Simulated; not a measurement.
# B4As2Rh10, a composed functional: a self-consistent calculation at fixed positions

Program: an electronic-structure code (development build), plane waves with its own PAW datasets. The cell is a known structure type with other elements put in, then strained and with its atoms displaced. It was generated, and needn't be a real material.

## Input

Lengths are in Å, energies in eV and positions fractional. Keys for the starting density, mixing and convergence are left out.

```yaml
crystal:
  lattice:
    - [0.014332, 5.634095, -0.006473]
    - [5.672901, 0.014332, 0.018566]
    - [2.82612, 2.830313, -5.309345]
  atoms:
    - { symbol: B, position: [0.883851, 0.37784, 0.997189] }
    - { symbol: B, position: [0.377178, 0.132772, 0.98858] }
    - { symbol: B, position: [0.122995, 0.62412, 0.99626] }
    - { symbol: B, position: [0.618089, 0.875255, 0.014462] }
    - { symbol: As, position: [0.243768, 0.248286, 0.503236] }
    - { symbol: As, position: [0.744047, 0.749356, 0.503319] }
    - { symbol: Rh, position: [0.995912, 0.009549, 0.997112] }
    - { symbol: Rh, position: [0.502634, 0.505194, 0.988327] }
    - { symbol: Rh, position: [0.800523, 0.301055, 0.732918] }
    - { symbol: Rh, position: [0.307049, 0.472047, 0.71889] }
    - { symbol: Rh, position: [0.470845, 0.965279, 0.728418] }
    - { symbol: Rh, position: [0.969814, 0.819316, 0.714999] }
    - { symbol: Rh, position: [0.696298, 0.528853, 0.291529] }
    - { symbol: Rh, position: [0.194424, 0.698963, 0.280095] }
    - { symbol: Rh, position: [0.02697, 0.198632, 0.282134] }
    - { symbol: Rh, position: [0.533338, 0.042551, 0.27618] }
kpoints:
  mp_grid: { grid: [4, 4, 4], shift: [0.5, 0.0, 0.5] }
magnetization:
  spin_polarized: false
scf:
  occupations: { method: cold, width: 0.2163 }
  lower_state_search: "off"
hamiltonian:
  pseudopotentials: { kind: paw }
  xc: { exchange: { slater: 0.84, rpw86: 0.16 }, correlation: pbe }
basis:
  ecutwfc: 420
```

## Result

- Free energy: -72753.5386 eV per cell, -4547.0962 eV per atom (its zero depends on the PAW datasets)
- Energy extrapolated to zero smearing: -72753.5439 eV per cell
- Valence electrons: 212
- k-points at the start of the run: 32
- Spin: not polarised

Electrons near each atom are the smooth valence density's integral over a sphere (radii in Å: B 1.15, As 1.40, Rh 1.40). The spheres may overlap, only waves up to 11 Å⁻¹ are summed, and the values aren't ionic charges.

| Atom | Electrons |
|---|---|
| B 1 | 3.25 |
| B 2 | 3.25 |
| B 3 | 3.21 |
| B 4 | 3.23 |
| As 5 | 15.19 |
| As 6 | 15.24 |
| Rh 7 | 17.18 |
| Rh 8 | 17.14 |
| Rh 9 | 16.97 |
| Rh 10 | 16.96 |
| Rh 11 | 16.91 |
| Rh 12 | 16.86 |
| Rh 13 | 16.83 |
| Rh 14 | 16.80 |
| Rh 15 | 16.87 |
| Rh 16 | 16.89 |

Long-wave Fourier components of the smooth valence density, as its integral over the cell times exp(-iG·r), in electrons:

| h k l | d, Å | Re | Im |
|---|---|---|---|
| 0 0 1 | 5.315 | -8.89 | 2.30 |
| 0 1 0 | 5.019 | 1.11 | -1.64 |
| 0 1 1 | 4.991 | 0.38 | -1.13 |
| 1 0 1 | 4.983 | -0.64 | -1.20 |
| 1 0 0 | 4.973 | -0.26 | 1.38 |
| 1 1 1 | 4.008 | 20.5 | 1.87 |
| 1 -1 0 | 3.987 | 20.3 | 2.20 |
| 1 1 0 | 3.205 | 4.43 | -1.07 |
| 1 -1 1 | 3.199 | -1.10 | 3.98 |
| 1 1 2 | 3.195 | 5.48 | 0.74 |
| 1 -1 -1 | 3.180 | 1.75 | -1.33 |
| 0 1 -1 | 3.014 | 1.44 | -1.65 |
| 1 0 2 | 3.003 | -1.49 | -1.75 |
| 0 1 2 | 2.997 | 0.69 | -1.93 |

This state isn't known to be the ground state.
